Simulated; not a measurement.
# Ru2O6La2, PBE: a self-consistent calculation at fixed positions

Program: an electronic-structure code (development build), plane waves with its own PAW datasets. The cell is a known structure type with other elements put in, at an estimated volume. It was generated, and needn't be a real material.

## Input

Lengths are in Å, energies in eV and positions fractional. Keys for the starting density, mixing and convergence are left out.

```yaml
crystal:
  lattice:
    - [0.0, 4.17855682, 4.17855682]
    - [4.17855682, 0.0, 4.17855682]
    - [4.17855682, 4.17855682, 0.0]
  atoms:
    - { symbol: Ru, position: [0.0, 0.0, 0.0], spin: 5.0 }
    - { symbol: Ru, position: [0.5, 0.5, 0.5], spin: -5.0 }
    - { symbol: O, position: [0.75, 0.25, 0.25] }
    - { symbol: O, position: [0.25, 0.75, 0.75] }
    - { symbol: O, position: [0.25, 0.75, 0.25] }
    - { symbol: O, position: [0.75, 0.25, 0.75] }
    - { symbol: O, position: [0.25, 0.25, 0.75] }
    - { symbol: O, position: [0.75, 0.75, 0.25] }
    - { symbol: La, position: [0.25, 0.25, 0.25] }
    - { symbol: La, position: [0.75, 0.75, 0.75] }
kpoints:
  mp_grid: { grid: [4, 4, 4], shift: [0.0, 0.0, 0.0] }
magnetization:
  spin_polarized: true
scf:
  occupations: { method: fermi_dirac }
hamiltonian:
  pseudopotentials: { kind: paw }
  xc: pbe
basis:
  ecutwfc: 420
```

## Result

- Free energy: -27665.4953 eV per cell, -2766.5495 eV per atom (its zero depends on the PAW datasets)
- Energy extrapolated to zero smearing: -27665.3835 eV per cell
- Valence electrons: 90
- k-points at the start of the run: 8
- Spin: collinear
- Total spin moment of the cell: about -2.1 μB

Electrons near each atom are the smooth valence density's integral over a sphere (radii in Å: Ru 1.40, O 0.95, La 1.40). The spheres may overlap, only waves up to 11 Å⁻¹ are summed, and the values aren't ionic charges. The spin moments are the program's own, from other spheres that don't overlap.

| Atom | Electrons | Spin moment, μB |
|---|---|---|
| Ru 1 | 15.23 | -0.67 |
| Ru 2 | 15.23 | -0.67 |
| O 3 | 5.60 | -0.06 |
| O 4 | 5.60 | -0.06 |
| O 5 | 5.60 | -0.06 |
| O 6 | 5.60 | -0.06 |
| O 7 | 5.60 | -0.06 |
| O 8 | 5.60 | -0.06 |
| La 9 | 7.98 | 0.01 |
| La 10 | 7.98 | 0.01 |

Long-wave Fourier components of the smooth valence density, as the integral over the cell of the density times exp(-iG·r), in electrons:

| h k l | d, Å | Re | Im |
|---|---|---|---|
| 0 1 1 | 4.179 | 22.2 | 0.00 |
| 1 0 1 | 4.179 | 22.2 | 0.00 |
| 1 1 0 | 4.179 | 22.2 | 0.00 |
| 0 1 -1 | 2.955 | 17.6 | 0.00 |
| 1 0 -1 | 2.955 | 17.6 | 0.00 |
| 1 1 2 | 2.955 | 17.6 | 0.00 |
| 1 2 1 | 2.955 | 17.6 | 0.00 |
| 1 -1 0 | 2.955 | 17.6 | 0.00 |
| 2 1 1 | 2.955 | 17.6 | 0.00 |
| 0 0 2 | 2.413 | -12.4 | 0.00 |
| 0 2 0 | 2.413 | -12.4 | 0.00 |
| 2 0 0 | 2.413 | -12.4 | 0.00 |
| 2 2 2 | 2.413 | -12.4 | 0.00 |
| 0 2 2 | 2.089 | 34.6 | 0.00 |

This state isn't known to be the ground state.
